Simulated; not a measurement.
# Rb8Na7S8, a composed functional: a self-consistent calculation at fixed positions

Program: an electronic-structure code (development build), plane waves with its own PAW datasets. The cell is a crystal's, with a point defect. It was generated, and needn't be a real material.

## Input

Lengths are in Å, energies in eV and positions fractional. Keys for the starting density, mixing and convergence are left out.

```yaml
crystal:
  lattice:
    - [9.415866, 4.692724, -0.032752]
    - [0.005909, 9.37363, 0.036219]
    - [-0.040935, 0.02915, 7.668192]
  atoms:
    - { symbol: Rb, position: [0.000812, 0.248297, 0.642308] }
    - { symbol: Rb, position: [0.992837, 0.752938, 0.649096] }
    - { symbol: Rb, position: [0.50447, 0.003354, 0.659116] }
    - { symbol: Rb, position: [0.501225, 0.494094, 0.644602] }
    - { symbol: Rb, position: [0.246471, 0.37682, 0.355603] }
    - { symbol: Rb, position: [0.246085, 0.876458, 0.35373] }
    - { symbol: Rb, position: [0.74643, 0.122625, 0.360037] }
    - { symbol: Rb, position: [0.754513, 0.625587, 0.354357] }
    - { symbol: Na, position: [0.006236, 0.986638, 0.013537] }
    - { symbol: Na, position: [0.510138, 0.24909, 0.012967] }
    - { symbol: Na, position: [0.504298, 0.736283, 0.002536] }
    - { symbol: Na, position: [0.246078, 0.132987, 0.007519] }
    - { symbol: Na, position: [0.245369, 0.633837, 0.998595] }
    - { symbol: Na, position: [0.737364, 0.375139, 0.011506] }
    - { symbol: Na, position: [0.746826, 0.870715, 0.992029] }
    - { symbol: S, position: [0.007643, 0.246035, 0.214737] }
    - { symbol: S, position: [0.997257, 0.762587, 0.212037] }
    - { symbol: S, position: [0.507629, 0.986291, 0.212837] }
    - { symbol: S, position: [0.505466, 0.504698, 0.213983] }
    - { symbol: S, position: [0.241123, 0.370997, 0.799204] }
    - { symbol: S, position: [0.251989, 0.875209, 0.789366] }
    - { symbol: S, position: [0.751821, 0.134257, 0.777588] }
    - { symbol: S, position: [0.745199, 0.637847, 0.79149] }
kpoints:
  mp_grid: { grid: [2, 2, 3], shift: [0.0, 0.0, 0.5] }
magnetization:
  spin_polarized: false
scf:
  occupations: { method: fermi_dirac }
  lower_state_search: "off"
hamiltonian:
  pseudopotentials: { kind: paw }
  xc: { exchange: slater, correlation: pbe }
total_charge: 2
basis:
  ecutwfc: 420
```

## Result

- Free energy: -42062.6919 eV per cell, -1828.8127 eV per atom (its zero depends on the PAW datasets)
- Energy extrapolated to zero smearing: -42062.3259 eV per cell
- Valence electrons: 181
- k-points at the start of the run: 8
- Spin: not polarised

Electrons near each atom are the smooth valence density's integral over a sphere (radii in Å: Rb 1.40, Na 1.40, S 1.32). The spheres may overlap, only waves up to 11 Å⁻¹ are summed, and the values aren't ionic charges.

| Atom | Electrons |
|---|---|
| Rb 1 | 7.43 |
| Rb 2 | 7.42 |
| Rb 3 | 7.43 |
| Rb 4 | 7.43 |
| Rb 5 | 7.42 |
| Rb 6 | 7.43 |
| Rb 7 | 7.43 |
| Rb 8 | 7.43 |
| Na 9 | 8.34 |
| Na 10 | 8.29 |
| Na 11 | 8.35 |
| Na 12 | 8.32 |
| Na 13 | 8.30 |
| Na 14 | 8.31 |
| Na 15 | 8.33 |
| S 16 | 5.03 |
| S 17 | 5.06 |
| S 18 | 5.07 |
| S 19 | 5.12 |
| S 20 | 5.02 |
| S 21 | 5.07 |
| S 22 | 5.09 |
| S 23 | 5.04 |

Long-wave Fourier components of the smooth valence density, as its integral over the cell times exp(-iG·r), in electrons:

| h k l | d, Å | Re | Im |
|---|---|---|---|
| 1 0 0 | 9.412 | -8.37 | 1.34 |
| 1 1 0 | 8.395 | 9.03 | 0.53 |
| 0 1 0 | 8.386 | 8.71 | 1.16 |
| 0 0 1 | 7.668 | 31.7 | -1.62 |
| 1 0 -1 | 5.976 | -8.44 | -0.32 |
| 1 0 1 | 5.914 | -9.61 | -0.99 |
| 0 1 1 | 5.692 | 6.56 | 1.87 |
| 1 1 1 | 5.668 | 7.09 | -1.76 |
| 1 1 -1 | 5.656 | 9.10 | 1.43 |
| 0 1 -1 | 5.626 | 7.62 | 1.66 |
| 2 1 0 | 5.218 | 4.55 | 0.45 |
| 1 -1 0 | 5.211 | 9.83 | -0.91 |
| 2 0 0 | 4.706 | -7.60 | -6.38 |
| 1 2 0 | 4.687 | -7.70 | 1.49 |

This state isn't known to be the ground state.
